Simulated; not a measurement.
# Be16O16, r2SCAN +U: a self-consistent calculation at fixed positions

Program: an electronic-structure code (development build), plane waves with its own PAW datasets. The cell is a crystal's, with a point defect. It was generated, and needn't be a real material.

## Input

Lengths are in Å, energies in eV and positions fractional. Keys for the starting density, mixing and convergence are left out.

```yaml
crystal:
  lattice:
    - [5.4298235, 0.0, 0.0]
    - [-2.71491175, 4.70236509, 0.0]
    - [0.0, 0.0, 8.76916496]
  atoms:
    - { symbol: Be, position: [0.166666667, 0.833333333, 0.0] }
    - { symbol: Be, position: [0.166666667, 0.833333333, 0.5] }
    - { symbol: Be, position: [0.178896328, 0.339448164, 0.002219684] }
    - { symbol: Be, position: [0.166666667, 0.333333333, 0.5] }
    - { symbol: Be, position: [0.660551836, 0.821103672, 0.002219684] }
    - { symbol: Be, position: [0.666666667, 0.833333333, 0.5] }
    - { symbol: Be, position: [0.660551836, 0.339448164, 0.002219684] }
    - { symbol: Be, position: [0.666666667, 0.333333333, 0.5] }
    - { symbol: Be, position: [0.333333333, 0.666666667, 0.25] }
    - { symbol: Be, position: [0.333333333, 0.666666667, 0.75] }
    - { symbol: Be, position: [0.333333333, 0.166666667, 0.25] }
    - { symbol: Be, position: [0.333333333, 0.166666667, 0.75] }
    - { symbol: Be, position: [0.833333333, 0.666666667, 0.25] }
    - { symbol: Be, position: [0.833333333, 0.666666667, 0.75] }
    - { symbol: Be, position: [0.833333333, 0.166666667, 0.25] }
    - { symbol: Be, position: [0.833333333, 0.166666667, 0.743076519] }
    - { symbol: O, position: [0.166666667, 0.833333333, 0.1895] }
    - { symbol: O, position: [0.166666667, 0.833333333, 0.6895] }
    - { symbol: O, position: [0.166666667, 0.333333333, 0.1895] }
    - { symbol: O, position: [0.166666667, 0.333333333, 0.6895] }
    - { symbol: O, position: [0.666666667, 0.833333333, 0.1895] }
    - { symbol: O, position: [0.666666667, 0.833333333, 0.6895] }
    - { symbol: O, position: [0.666666667, 0.333333333, 0.1895] }
    - { symbol: O, position: [0.666666667, 0.333333333, 0.6895] }
    - { symbol: O, position: [0.333333333, 0.666666667, 0.4395] }
    - { symbol: O, position: [0.333333333, 0.666666667, 0.9395] }
    - { symbol: O, position: [0.333333333, 0.166666667, 0.4395] }
    - { symbol: O, position: [0.333333333, 0.166666667, 0.9395] }
    - { symbol: O, position: [0.833333333, 0.666666667, 0.4395] }
    - { symbol: O, position: [0.833333333, 0.666666667, 0.9395] }
    - { symbol: O, position: [0.833333333, 0.166666667, 0.4395] }
    - { symbol: O, position: [0.833333333, 0.166666667, 0.9395], spin: 1.0 }
kpoints:
  mp_grid: { grid: [4, 4, 2], shift: [0.0, 0.0, 0.5] }
magnetization:
  spin_polarized: true
scf:
  occupations: { method: fermi_dirac, width: 0.0423 }
hamiltonian:
  pseudopotentials: { kind: paw }
  xc: r2scan
  hubbard:
    projectors: all-electron-ortho-atomic
    sites: [{ species: O, l: p, u_eff: 6.68 }]
basis:
  ecutwfc: 500
total_charge: 1
```

## Result

- Free energy: -10627.9703 eV per cell, -332.1241 eV per atom (its zero depends on the PAW datasets)
- Energy extrapolated to zero smearing: -10627.9703 eV per cell
- Valence electrons: 127
- k-points at the start of the run: 5
- Spin: collinear
- Total spin moment of the cell: about 1.0 μB

Electrons near each atom are the smooth valence density's integral over a sphere (radii in Å: Be 1.31, O 0.95). The spheres may overlap, only waves up to 11 Å⁻¹ are summed, and the values aren't ionic charges. The spin moments are the program's own, from other spheres that don't overlap.

| Atom | Electrons | Spin moment, μB |
|---|---|---|
| Be 1 | 4.25 | 0.00 |
| Be 2 | 4.25 | 0.00 |
| Be 3 | 4.24 | 0.00 |
| Be 4 | 4.24 | 0.00 |
| Be 5 | 4.24 | 0.00 |
| Be 6 | 4.24 | 0.00 |
| Be 7 | 4.24 | 0.00 |
| Be 8 | 4.24 | 0.00 |
| Be 9 | 4.24 | 0.00 |
| Be 10 | 4.25 | 0.00 |
| Be 11 | 4.24 | 0.00 |
| Be 12 | 4.25 | 0.00 |
| Be 13 | 4.24 | 0.00 |
| Be 14 | 4.25 | 0.00 |
| Be 15 | 4.25 | 0.00 |
| Be 16 | 4.12 | 0.01 |
| O 17 | 6.02 | 0.00 |
| O 18 | 6.02 | 0.00 |
| O 19 | 6.01 | 0.02 |
| O 20 | 6.01 | 0.02 |
| O 21 | 6.01 | 0.02 |
| O 22 | 6.01 | 0.02 |
| O 23 | 6.01 | 0.02 |
| O 24 | 6.01 | 0.02 |
| O 25 | 6.01 | 0.00 |
| O 26 | 6.03 | 0.00 |
| O 27 | 6.01 | 0.00 |
| O 28 | 6.03 | 0.00 |
| O 29 | 6.01 | 0.00 |
| O 30 | 6.03 | 0.00 |
| O 31 | 6.02 | 0.00 |
| O 32 | 5.66 | 0.65 |

Long-wave Fourier components of the smooth valence density, as its integral over the cell times exp(-iG·r), in electrons:

| h k l | d, Å | Re | Im |
|---|---|---|---|
| 0 0 1 | 8.769 | -0.34 | -0.18 |
| 1 0 0 | 4.702 | -0.28 | -0.43 |
| 1 -1 0 | 4.702 | 0.28 | -0.43 |
| 0 1 0 | 4.702 | -0.28 | 0.43 |
| 0 0 2 | 4.385 | -0.15 | -0.32 |
| 1 0 1 | 4.144 | -0.17 | -0.44 |
| 1 0 -1 | 4.144 | -0.43 | -0.31 |
| 1 -1 1 | 4.144 | 0.43 | -0.31 |
| 1 -1 -1 | 4.144 | 0.17 | -0.44 |
| 0 1 1 | 4.144 | -0.43 | 0.31 |
| 0 1 -1 | 4.144 | -0.17 | 0.44 |
| 0 1 2 | 3.207 | -0.40 | 0.04 |
| 0 1 -2 | 3.207 | 0.01 | 0.33 |
| 1 0 2 | 3.207 | 0.01 | -0.33 |

This state isn't known to be the ground state.
